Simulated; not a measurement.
# Li2Nb2O6, PBE0: a self-consistent calculation at fixed positions

Program: an electronic-structure code (development build), plane waves with its own PAW datasets. The cell is strained, with displaced atoms. It was generated, and needn't be a real material.

## Input

Lengths are in Å, energies in eV and positions fractional. Keys for the starting density, mixing and convergence are left out.

```yaml
crystal:
  lattice:
    - [5.188364, -0.002823, 0.015252]
    - [-2.596627, 4.500118, -0.002675]
    - [-2.581696, 1.505966, 4.528487]
  atoms:
    - { symbol: Li, position: [0.185814, 0.724979, 0.696708] }
    - { symbol: Li, position: [0.72556, 0.23732, 0.229082] }
    - { symbol: Nb, position: [0.955821, 0.041132, 0.983281] }
    - { symbol: Nb, position: [0.472651, 0.548513, 0.462244] }
    - { symbol: O, position: [0.096604, 0.239278, 0.240461] }
    - { symbol: O, position: [0.766766, 0.65672, 0.259893] }
    - { symbol: O, position: [0.305101, 0.850841, 0.221207] }
    - { symbol: O, position: [0.88937, 0.750847, 0.763389] }
    - { symbol: O, position: [0.249442, 0.346696, 0.735794] }
    - { symbol: O, position: [0.640213, 0.165774, 0.762901] }
kpoints:
  mp_grid: { grid: [3, 3, 2], shift: [0, 0, 0] }
magnetization:
  spin_polarized: false
scf:
  occupations: { method: fermi_dirac }
hamiltonian:
  pseudopotentials: { kind: paw }
  xc: pbe0
basis:
  ecutwfc: 420
```

## Result

The hybrid ran on the mesh above. Its free energy and density were then corrected to a 4×4×4 mesh, by adding the change that a PBE run showed between the two meshes.

- Free energy: -12930.3813 eV per cell, -1293.0381 eV per atom (its zero depends on the PAW datasets)
- Valence electrons: 68
- k-points at the start of the run: 10
- Spin: not polarised

Electrons near each atom are the smooth valence density's integral over a sphere (radii in Å: Li 1.40, Nb 1.40, O 0.95). The spheres may overlap, only waves up to 11 Å⁻¹ are summed, and the values aren't ionic charges.

| Atom | Electrons |
|---|---|
| Li 1 | 3.32 |
| Li 2 | 3.11 |
| Nb 3 | 12.73 |
| Nb 4 | 12.08 |
| O 5 | 5.91 |
| O 6 | 5.83 |
| O 7 | 5.87 |
| O 8 | 5.74 |
| O 9 | 5.84 |
| O 10 | 5.92 |

Long-wave Fourier components of the smooth valence density, as its integral over the cell times exp(-iG·r), in electrons:

| h k l | d, Å | Re | Im |
|---|---|---|---|
| 0 0 1 | 4.534 | 1.15 | -1.15 |
| 1 0 0 | 4.274 | 4.30 | 0.59 |
| 0 1 0 | 4.268 | 0.17 | 0.25 |
| 1 -1 -1 | 4.264 | -3.17 | 0.90 |
| 1 -1 0 | 3.758 | 14.7 | 4.63 |
| 0 1 1 | 3.756 | 20.0 | -3.42 |
| 1 0 -1 | 3.738 | 16.4 | 2.68 |
| 1 0 1 | 2.720 | 9.91 | 4.14 |
| 0 1 -1 | 2.710 | 9.43 | -4.42 |
| 1 -1 -2 | 2.707 | 9.24 | 2.20 |
| 1 -2 -1 | 2.598 | 2.72 | 4.21 |
| 1 1 0 | 2.595 | 6.19 | 1.18 |
| 2 -1 -1 | 2.594 | -1.74 | 4.94 |
| 1 -1 1 | 2.332 | 0.58 | -0.28 |

This state isn't known to be the ground state.
